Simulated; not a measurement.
# EuF3Cs, PBE: a self-consistent calculation at fixed positions

Program: an electronic-structure code (development build), plane waves with its own PAW datasets. The cell is a known structure type with other elements put in, at an estimated volume. It was generated, and needn't be a real material.

## Input

Lengths are in Å, energies in eV and positions fractional. Keys for the starting density, mixing and convergence are left out.

```yaml
crystal:
  lattice:
    - [4.92104049, 0.0, 0.0]
    - [0.0, 4.92104049, 0.0]
    - [0.0, 0.0, 4.92104049]
  atoms:
    - { symbol: Eu, position: [0.0, 0.0, 0.0], spin: 7.0 }
    - { symbol: F, position: [0.5, 0.0, 0.0] }
    - { symbol: F, position: [0.0, 0.5, 0.0] }
    - { symbol: F, position: [0.0, 0.0, 0.5] }
    - { symbol: Cs, position: [0.5, 0.5, 0.5] }
kpoints:
  mp_grid: { grid: [4, 4, 4], shift: [0.0, 0.0, 0.0] }
magnetization:
  spin_polarized: true
scf:
  occupations: { method: gaussian, width: 0.024 }
hamiltonian:
  pseudopotentials: { kind: paw }
  xc: pbe
basis:
  ecutwfc: 420
```

## Result

- Free energy: -16870.5585 eV per cell, -3374.1117 eV per atom (its zero depends on the PAW datasets)
- Energy extrapolated to zero smearing: -16870.5581 eV per cell
- Valence electrons: 47
- k-points at the start of the run: 10
- Spin: collinear
- Total spin moment of the cell: about 7.0 μB

Electrons near each atom are the smooth valence density's integral over a sphere (radii in Å: Eu 1.40, F 0.96, Cs 1.40). The spheres may overlap, only waves up to 11 Å⁻¹ are summed, and the values aren't ionic charges. The spin moments are the program's own, from other spheres that don't overlap.

| Atom | Electrons | Spin moment, μB |
|---|---|---|
| Eu 1 | 14.85 | 6.70 |
| F 2 | 6.68 | 0.00 |
| F 3 | 6.68 | 0.00 |
| F 4 | 6.68 | 0.00 |
| Cs 5 | 6.67 | 0.01 |

Long-wave Fourier components of the smooth valence density, as its integral over the cell times exp(-iG·r), in electrons:

| h k l | d, Å | Re | Im |
|---|---|---|---|
| 0 0 1 | 4.921 | 14.1 | 0.00 |
| 0 1 0 | 4.921 | 14.1 | 0.00 |
| 1 0 0 | 4.921 | 14.1 | 0.00 |
| 0 1 1 | 3.480 | 8.95 | 0.00 |
| 0 1 -1 | 3.480 | 8.95 | 0.00 |
| 1 0 1 | 3.480 | 8.95 | 0.00 |
| 1 0 -1 | 3.480 | 8.95 | 0.00 |
| 1 1 0 | 3.480 | 8.95 | 0.00 |
| 1 -1 0 | 3.480 | 8.95 | 0.00 |
| 1 1 1 | 2.841 | -9.41 | 0.00 |
| 1 1 -1 | 2.841 | -9.41 | 0.00 |
| 1 -1 1 | 2.841 | -9.41 | 0.00 |
| 1 -1 -1 | 2.841 | -9.41 | 0.00 |
| 0 0 2 | 2.461 | 24.5 | 0.00 |

This state isn't known to be the ground state.
